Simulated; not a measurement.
# TeO2K2, a composed functional: a self-consistent calculation at fixed positions

Program: an electronic-structure code (development build), plane waves with its own PAW datasets. The cell is a known structure type with other elements put in, at an estimated volume, with no exact symmetry. It was generated, and needn't be a real material.

## Input

Lengths are in Å, energies in eV and positions fractional. Keys for the starting density, mixing and convergence are left out.

```yaml
crystal:
  lattice:
    - [-0.16185659, 4.1622169, 0.00724126]
    - [4.17389055, -0.16185659, -0.00149847]
    - [2.00838672, 1.98872458, -6.54771549]
  atoms:
    - { symbol: Te, position: [0.972008, 0.095122, 0.979228] }
    - { symbol: O, position: [0.230591, 0.722085, 0.466397] }
    - { symbol: O, position: [0.739143, 0.253885, 0.481383] }
    - { symbol: K, position: [0.380672, 0.316631, 0.282839] }
    - { symbol: K, position: [0.709604, 0.669909, 0.680903] }
kpoints:
  mp_grid: { grid: [5, 5, 3], shift: [0.5, 0.0, 0.5] }
magnetization:
  spin_polarized: false
scf:
  occupations: { method: fermi_dirac }
  lower_state_search: "off"
hamiltonian:
  pseudopotentials: { kind: paw }
  xc: { exchange: { pbe: 0.31, b88: 0.69 }, correlation: lda }
basis:
  ecutwfc: 420
```

## Result

- Free energy: -11323.6401 eV per cell, -2264.7280 eV per atom (its zero depends on the PAW datasets)
- Energy extrapolated to zero smearing: -11323.4741 eV per cell
- Valence electrons: 46
- k-points at the start of the run: 38
- Spin: not polarised

Electrons near each atom are the smooth valence density's integral over a sphere (radii in Å: Te 1.40, O 0.95, K 1.40). The spheres may overlap, only waves up to 11 Å⁻¹ are summed, and the values aren't ionic charges.

| Atom | Electrons |
|---|---|
| Te 1 | 13.94 |
| O 2 | 5.37 |
| O 3 | 5.37 |
| K 4 | 8.04 |
| K 5 | 8.03 |

Long-wave Fourier components of the smooth valence density, as its integral over the cell times exp(-iG·r), in electrons:

| h k l | d, Å | Re | Im |
|---|---|---|---|
| 0 0 1 | 6.551 | -2.34 | -0.62 |
| 0 1 1 | 3.969 | 2.89 | -6.19 |
| 0 1 0 | 3.968 | 2.84 | -6.76 |
| 1 0 0 | 3.963 | 5.39 | 3.82 |
| 1 0 1 | 3.955 | 2.11 | 4.63 |
| 0 0 2 | 3.275 | 9.96 | 3.62 |
| 1 -1 0 | 3.062 | 7.60 | 3.17 |
| 0 1 2 | 3.015 | 16.1 | -1.36 |
| 1 0 -1 | 3.015 | 18.8 | -3.42 |
| 0 1 -1 | 3.013 | 17.6 | -7.05 |
| 1 0 2 | 3.004 | 18.9 | 3.93 |
| 1 1 1 | 2.833 | 9.69 | -6.50 |
| 1 -1 -1 | 2.777 | 13.1 | 4.97 |
| 1 -1 1 | 2.771 | 10.0 | 9.11 |

This state isn't known to be the ground state.
